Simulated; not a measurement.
# Cd2Sn2Li4S8, a composed functional: a self-consistent calculation at fixed positions

Program: an electronic-structure code (development build), plane waves with its own PAW datasets. The cell is a known structure type with other elements put in, at an estimated volume. It was generated, and needn't be a real material.

## Input

Lengths are in Å, energies in eV and positions fractional. Keys for the starting density, mixing and convergence are left out.

```yaml
crystal:
  lattice:
    - [7.809186, 0.0, 0.0]
    - [0.0, 6.913351, 0.0]
    - [0.0, 0.0, 6.427888]
  atoms:
    - { symbol: Cd, position: [0.0, 0.85255, 0.37172] }
    - { symbol: Cd, position: [0.5, 0.14745, 0.87172] }
    - { symbol: Sn, position: [0.5, 0.82613, 0.37507] }
    - { symbol: Sn, position: [0.0, 0.17387, 0.87507] }
    - { symbol: Li, position: [0.7546, 0.6689, 0.877] }
    - { symbol: Li, position: [0.7454, 0.3311, 0.377] }
    - { symbol: Li, position: [0.2454, 0.6689, 0.877] }
    - { symbol: Li, position: [0.2546, 0.3311, 0.377] }
    - { symbol: S, position: [0.0, 0.86589, 0.77174] }
    - { symbol: S, position: [0.5, 0.13411, 0.27174] }
    - { symbol: S, position: [0.72929, 0.66872, 0.25376] }
    - { symbol: S, position: [0.77071, 0.33128, 0.75376] }
    - { symbol: S, position: [0.27071, 0.66872, 0.25376] }
    - { symbol: S, position: [0.22929, 0.33128, 0.75376] }
    - { symbol: S, position: [0.5, 0.80719, 0.72108] }
    - { symbol: S, position: [0.0, 0.19281, 0.22108] }
kpoints:
  mp_grid: { grid: [3, 3, 3], shift: [0.0, 0.0, 0.5] }
magnetization:
  spin_polarized: false
scf:
  occupations: { method: fermi_dirac }
  lower_state_search: "off"
hamiltonian:
  pseudopotentials: { kind: paw }
  xc:
    exchange: { pbe: { weight: 1.0, kappa: 1.222, mu: 0.2177 } }
    correlation: { pbe: { weight: 1.0, beta: 0.0531 } }
basis:
  ecutwfc: 420
```

## Result

- Free energy: -36676.7870 eV per cell, -2292.2992 eV per atom (its zero depends on the PAW datasets)
- Energy extrapolated to zero smearing: -36676.7870 eV per cell
- Valence electrons: 128
- k-points at the start of the run: 8
- Spin: not polarised

Electrons near each atom are the smooth valence density's integral over a sphere (radii in Å: Cd 1.40, Sn 1.40, Li 1.40, S 1.32). The spheres may overlap, only waves up to 11 Å⁻¹ are summed, and the values aren't ionic charges.

| Atom | Electrons |
|---|---|
| Cd 1 | 18.71 |
| Cd 2 | 18.71 |
| Sn 3 | 12.90 |
| Sn 4 | 12.90 |
| Li 5 | 2.84 |
| Li 6 | 2.84 |
| Li 7 | 2.84 |
| Li 8 | 2.84 |
| S 9 | 5.53 |
| S 10 | 5.53 |
| S 11 | 5.52 |
| S 12 | 5.52 |
| S 13 | 5.52 |
| S 14 | 5.52 |
| S 15 | 5.54 |
| S 16 | 5.54 |

Long-wave Fourier components of the smooth valence density, as its integral over the cell times exp(-iG·r), in electrons:

| h k l | d, Å | Re | Im |
|---|---|---|---|
| 0 1 0 | 6.913 | 28.6 | 0.00 |
| 1 1 0 | 5.176 | 0.00 | 3.89 |
| 1 -1 0 | 5.176 | 0.00 | -3.89 |
| 1 0 1 | 4.963 | -4.76 | -6.28 |
| 1 0 -1 | 4.963 | -4.76 | 6.28 |
| 0 1 1 | 4.707 | 27.7 | -27.1 |
| 0 1 -1 | 4.707 | -27.7 | -27.1 |
| 1 1 1 | 4.032 | -5.46 | -5.81 |
| 1 1 -1 | 4.032 | -5.46 | 5.81 |
| 1 -1 1 | 4.032 | -5.46 | -5.81 |
| 1 -1 -1 | 4.032 | -5.46 | 5.81 |
| 2 0 0 | 3.905 | 42.2 | 0.00 |
| 0 2 0 | 3.457 | -35.5 | 0.00 |
| 2 1 0 | 3.400 | 42.3 | 0.00 |

This state isn't known to be the ground state.
